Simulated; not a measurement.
# YGe4Rh4, PBE: a self-consistent calculation at fixed positions

Program: an electronic-structure code (development build), plane waves with its own PAW datasets. The cell is a crystal's, with a point defect. It was generated, and needn't be a real material.

## Input

Lengths are in Å, energies in eV and positions fractional. Keys for the starting density, mixing and convergence are left out.

```yaml
crystal:
  lattice:
    - [0.065224, 8.189309, 0.007499]
    - [4.132933, 0.032612, 0.010082]
    - [2.070232, 2.05897, -5.204698]
  atoms:
    - { symbol: "Y", position: [0.474878, 0.950181, 0.97771] }
    - { symbol: Ge, position: [0.183555, 0.403011, 0.245857] }
    - { symbol: Ge, position: [0.698487, 0.347897, 0.25619] }
    - { symbol: Ge, position: [0.294395, 0.607663, 0.771716] }
    - { symbol: Ge, position: [0.817758, 0.628659, 0.709439] }
    - { symbol: Rh, position: [0.351548, 0.231931, 0.54283] }
    - { symbol: Rh, position: [0.84453, 0.238982, 0.51248] }
    - { symbol: Rh, position: [0.159665, 0.784426, 0.514968] }
    - { symbol: Rh, position: [0.618592, 0.734761, 0.574295] }
kpoints:
  mp_grid: { grid: [3, 5, 4], shift: [0.0, 0.5, 0.5] }
magnetization:
  spin_polarized: false
scf:
  occupations: { method: fermi_dirac }
  lower_state_search: "off"
hamiltonian:
  pseudopotentials: { kind: paw }
  xc: pbe
basis:
  ecutwfc: 420
```

## Result

- Free energy: -46641.4652 eV per cell, -5182.3850 eV per atom (its zero depends on the PAW datasets)
- Energy extrapolated to zero smearing: -46641.3942 eV per cell
- Valence electrons: 135
- k-points at the start of the run: 30
- Spin: not polarised

Electrons near each atom are the smooth valence density's integral over a sphere (radii in Å: Y 1.40, Ge 1.40, Rh 1.40). The spheres may overlap, only waves up to 11 Å⁻¹ are summed, and the values aren't ionic charges.

| Atom | Electrons |
|---|---|
| Y 1 | 8.87 |
| Ge 2 | 13.19 |
| Ge 3 | 13.20 |
| Ge 4 | 13.86 |
| Ge 5 | 13.91 |
| Rh 6 | 16.49 |
| Rh 7 | 16.69 |
| Rh 8 | 16.63 |
| Rh 9 | 16.82 |

Long-wave Fourier components of the smooth valence density, as its integral over the cell times exp(-iG·r), in electrons:

| h k l | d, Å | Re | Im |
|---|---|---|---|
| 1 0 0 | 7.626 | -10.1 | -3.93 |
| 1 0 1 | 5.294 | -7.11 | -10.2 |
| 0 0 1 | 5.212 | -49.1 | 13.6 |
| 0 1 0 | 3.848 | -21.1 | 1.44 |
| 0 1 1 | 3.835 | -29.2 | 2.93 |
| 2 0 0 | 3.813 | -38.8 | 1.18 |
| 2 0 1 | 3.808 | -6.13 | -0.46 |
| 1 0 -1 | 3.718 | -6.06 | 2.16 |
| 1 1 1 | 3.652 | -4.60 | -3.45 |
| 1 -1 0 | 3.613 | -10.8 | 1.49 |
| 1 1 0 | 3.282 | -1.42 | -3.01 |
| 1 -1 -1 | 3.238 | -5.54 | -0.78 |
| 2 1 1 | 2.932 | 3.42 | 10.9 |
| 2 -1 0 | 2.886 | 1.51 | -2.63 |

This state isn't known to be the ground state.
